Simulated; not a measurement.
# O7Bi2Zn2, r2SCAN: a self-consistent calculation at fixed positions

Program: an electronic-structure code (development build), plane waves with its own PAW datasets. The cell is a slab in vacuum. It was generated, and needn't be a real material.

## Input

Lengths are in Å, energies in eV and positions fractional. Keys for the starting density, mixing and convergence are left out.

```yaml
crystal:
  lattice:
    - [4.96453, 0.0, 0.0]
    - [1.057371, 5.372653, 0.0]
    - [0.0, 0.0, 21.59335006]
  atoms:
    - { symbol: O, position: [0.465988, 0.238503, 0.60636029] }
    - { symbol: O, position: [0.791206, 0.856728, 0.49064522] }
    - { symbol: O, position: [0.853585, 0.467611, 0.57326683] }
    - { symbol: O, position: [0.347941, 0.019826, 0.43413131] }
    - { symbol: Bi, position: [0.116968, 0.214838, 0.39363971] }
    - { symbol: Bi, position: [0.008564, 0.660805, 0.53075716] }
    - { symbol: O, position: [0.799198, 0.361638, 0.43897492] }
    - { symbol: O, position: [0.325289, 0.509045, 0.48620843] }
    - { symbol: O, position: [0.162003, 0.858782, 0.59199615] }
    - { symbol: Zn, position: [0.599844, 0.213381, 0.51315695] }
    - { symbol: Zn, position: [0.528054, 0.672243, 0.41051394] }
kpoints:
  mp_grid: { grid: [4, 4, 1], shift: [0.0, 0.0, 0.0] }
magnetization:
  spin_polarized: false
scf:
  occupations: { method: fermi_dirac }
  lower_state_search: "off"
hamiltonian:
  pseudopotentials: { kind: paw }
  xc: r2scan
efield:
  axis: 3
  dipole_correction: true
basis:
  ecutwfc: 500
```

## Result

- Free energy: -35428.2237 eV per cell, -3220.7476 eV per atom (its zero depends on the PAW datasets)
- Energy extrapolated to zero smearing: -35428.0540 eV per cell
- Valence electrons: 96
- k-points at the start of the run: 10
- Spin: not polarised

Electrons near each atom are the smooth valence density's integral over a sphere (radii in Å: O 0.95, Bi 1.40, Zn 1.40). The spheres may overlap, only waves up to 11 Å⁻¹ are summed, and the values aren't ionic charges.

| Atom | Electrons |
|---|---|
| O 1 | 5.17 |
| O 2 | 6.12 |
| O 3 | 5.83 |
| O 4 | 6.02 |
| Bi 5 | 13.93 |
| Bi 6 | 15.07 |
| O 7 | 5.78 |
| O 8 | 5.78 |
| O 9 | 5.44 |
| Zn 10 | 11.31 |
| Zn 11 | 11.13 |

Long-wave Fourier components of the smooth valence density, as its integral over the cell times exp(-iG·r), in electrons:

| h k l | d, Å | Re | Im |
|---|---|---|---|
| 0 0 1 | 21.593 | -85.9 | -7.33 |
| 0 0 2 | 10.797 | 59.7 | 11.0 |
| 0 0 3 | 7.198 | -27.9 | -9.66 |
| 0 0 4 | 5.398 | 1.43 | 4.39 |
| 0 1 0 | 5.373 | -7.91 | -5.14 |
| 0 1 1 | 5.214 | 4.46 | 2.42 |
| 0 1 -1 | 5.214 | 11.1 | 4.00 |
| 1 0 0 | 4.871 | -0.36 | -0.66 |
| 0 1 2 | 4.810 | -2.10 | 2.93 |
| 0 1 -2 | 4.810 | -12.4 | -0.33 |
| 1 0 1 | 4.752 | -2.27 | 0.87 |
| 1 0 -1 | 4.752 | 3.20 | -3.44 |
| 1 0 2 | 4.440 | 3.64 | 0.72 |
| 1 0 -2 | 4.440 | -4.82 | 11.3 |

This state isn't known to be the ground state.
